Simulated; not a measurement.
# Zn2NaRh2, r2SCAN: a self-consistent calculation at fixed positions

Program: an electronic-structure code (development build), plane waves with its own PAW datasets. The cell is a known structure type with other elements put in, then strained and with its atoms displaced. It was generated, and needn't be a real material.

## Input

Lengths are in Å, energies in eV and positions fractional. Keys for the starting density, mixing and convergence are left out.

```yaml
crystal:
  lattice:
    - [3.89598, -0.041465, -0.00094]
    - [-1.9839, 3.476364, -0.030082]
    - [-0.001579, -0.059292, 6.918814]
  atoms:
    - { symbol: Zn, position: [0.325136, 0.681096, 0.632576] }
    - { symbol: Zn, position: [0.661056, 0.325231, 0.385048] }
    - { symbol: Na, position: [0.033676, 0.019343, 0.00715] }
    - { symbol: Rh, position: [0.349336, 0.689641, 0.261991] }
    - { symbol: Rh, position: [0.650182, 0.332565, 0.772831] }
kpoints:
  mp_grid: { grid: [5, 5, 3], shift: [0.0, 0.5, 0.5] }
magnetization:
  spin_polarized: false
scf:
  occupations: { method: fermi_dirac, width: 0.0353 }
  lower_state_search: "off"
hamiltonian:
  pseudopotentials: { kind: paw }
  xc: r2scan
basis:
  ecutwfc: 500
```

## Result

- Free energy: -20968.6273 eV per cell, -4193.7255 eV per atom (its zero depends on the PAW datasets)
- Energy extrapolated to zero smearing: -20968.6225 eV per cell
- Valence electrons: 67
- k-points at the start of the run: 38
- Spin: not polarised

Electrons near each atom are the smooth valence density's integral over a sphere (radii in Å: Zn 1.40, Na 1.40, Rh 1.40). The spheres may overlap, only waves up to 11 Å⁻¹ are summed, and the values aren't ionic charges.

| Atom | Electrons |
|---|---|
| Zn 1 | 11.39 |
| Zn 2 | 11.44 |
| Na 3 | 8.44 |
| Rh 4 | 16.26 |
| Rh 5 | 16.21 |

Long-wave Fourier components of the smooth valence density, as its integral over the cell times exp(-iG·r), in electrons:

| h k l | d, Å | Re | Im |
|---|---|---|---|
| 0 0 1 | 6.918 | -6.44 | 0.39 |
| 0 0 2 | 3.459 | -16.1 | 4.54 |
| 0 1 0 | 3.455 | -11.3 | 0.03 |
| 1 -1 0 | 3.424 | -14.5 | -2.09 |
| 1 0 0 | 3.363 | -15.8 | -1.86 |
| 0 1 -1 | 3.112 | 2.65 | -0.75 |
| 1 -1 1 | 3.079 | 22.6 | -1.66 |
| 0 1 1 | 3.069 | 20.2 | -4.17 |
| 1 -1 -1 | 3.059 | 4.06 | -1.85 |
| 1 0 -1 | 3.035 | 19.2 | 0.36 |
| 1 0 1 | 3.014 | 4.89 | 0.05 |
| 0 1 -2 | 2.466 | -0.74 | -0.41 |
| 1 -1 2 | 2.443 | 27.2 | -3.02 |
| 1 -1 -2 | 2.424 | 1.00 | -0.01 |

This state isn't known to be the ground state.
